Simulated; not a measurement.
# As2Li6, r2SCAN0: a self-consistent calculation at fixed positions

Program: an electronic-structure code (development build), plane waves with its own PAW datasets. The cell is strained, with displaced atoms. It was generated, and needn't be a real material.

## Input

Lengths are in Å, energies in eV and positions fractional. Keys for the starting density, mixing and convergence are left out.

```yaml
crystal:
  lattice:
    - [2.358592, 4.001752, -0.079764]
    - [-2.251382, 3.939854, -0.12605]
    - [0.082402, -0.211542, 7.796912]
  atoms:
    - { symbol: As, position: [0.314323, 0.323182, 0.226309] }
    - { symbol: As, position: [0.676527, 0.667197, 0.73958] }
    - { symbol: Li, position: [0.054827, 0.96317, 0.215685] }
    - { symbol: Li, position: [0.978897, 0.018251, 0.752637] }
    - { symbol: Li, position: [0.304411, 0.36366, 0.5875] }
    - { symbol: Li, position: [0.594257, 0.725813, 0.055631] }
    - { symbol: Li, position: [0.280142, 0.431343, 0.932318] }
    - { symbol: Li, position: [0.640952, 0.630058, 0.402559] }
kpoints:
  mp_grid: { grid: [3, 3, 1], shift: [0, 0, 0] }
magnetization:
  spin_polarized: false
scf:
  occupations: { method: fermi_dirac }
hamiltonian:
  pseudopotentials: { kind: paw }
  xc: r2scan0
basis:
  ecutwfc: 500
```

## Result

The hybrid ran on the mesh above. Its free energy and density were then corrected to a 5×5×3 mesh, by adding the change that an r2SCAN run showed between the two meshes.

- Free energy: -10964.1623 eV per cell, -1370.5203 eV per atom (its zero depends on the PAW datasets)
- Valence electrons: 48
- k-points at the start of the run: 5
- Spin: not polarised

Electrons near each atom are the smooth valence density's integral over a sphere (radii in Å: As 1.40, Li 1.40). The spheres may overlap, only waves up to 11 Å⁻¹ are summed, and the values aren't ionic charges.

| Atom | Electrons |
|---|---|
| As 1 | 14.14 |
| As 2 | 14.12 |
| Li 3 | 2.74 |
| Li 4 | 2.68 |
| Li 5 | 2.54 |
| Li 6 | 2.72 |
| Li 7 | 2.74 |
| Li 8 | 2.56 |

Long-wave Fourier components of the smooth valence density, as the integral over the cell of the density times exp(-iG·r), in electrons:

| h k l | d, Å | Re | Im |
|---|---|---|---|
| 0 0 1 | 7.787 | 2.28 | 0.23 |
| 1 0 0 | 4.033 | -10.2 | -1.96 |
| 1 1 0 | 3.965 | -13.0 | -1.16 |
| 0 1 0 | 3.937 | -12.2 | 1.01 |
| 0 0 2 | 3.894 | -22.4 | -5.53 |
| 1 1 -1 | 3.613 | -14.7 | 1.26 |
| 1 0 -1 | 3.593 | 18.1 | -3.07 |
| 0 1 -1 | 3.579 | 16.8 | 0.23 |
| 1 0 1 | 3.569 | -18.5 | -2.45 |
| 1 1 1 | 3.460 | 13.5 | 2.78 |
| 0 1 1 | 3.451 | -15.8 | -1.93 |
| 1 1 -2 | 2.856 | 4.83 | -1.50 |
| 0 1 -2 | 2.833 | 5.27 | 0.41 |
| 1 0 -2 | 2.813 | 5.11 | -1.63 |

This state isn't known to be the ground state.
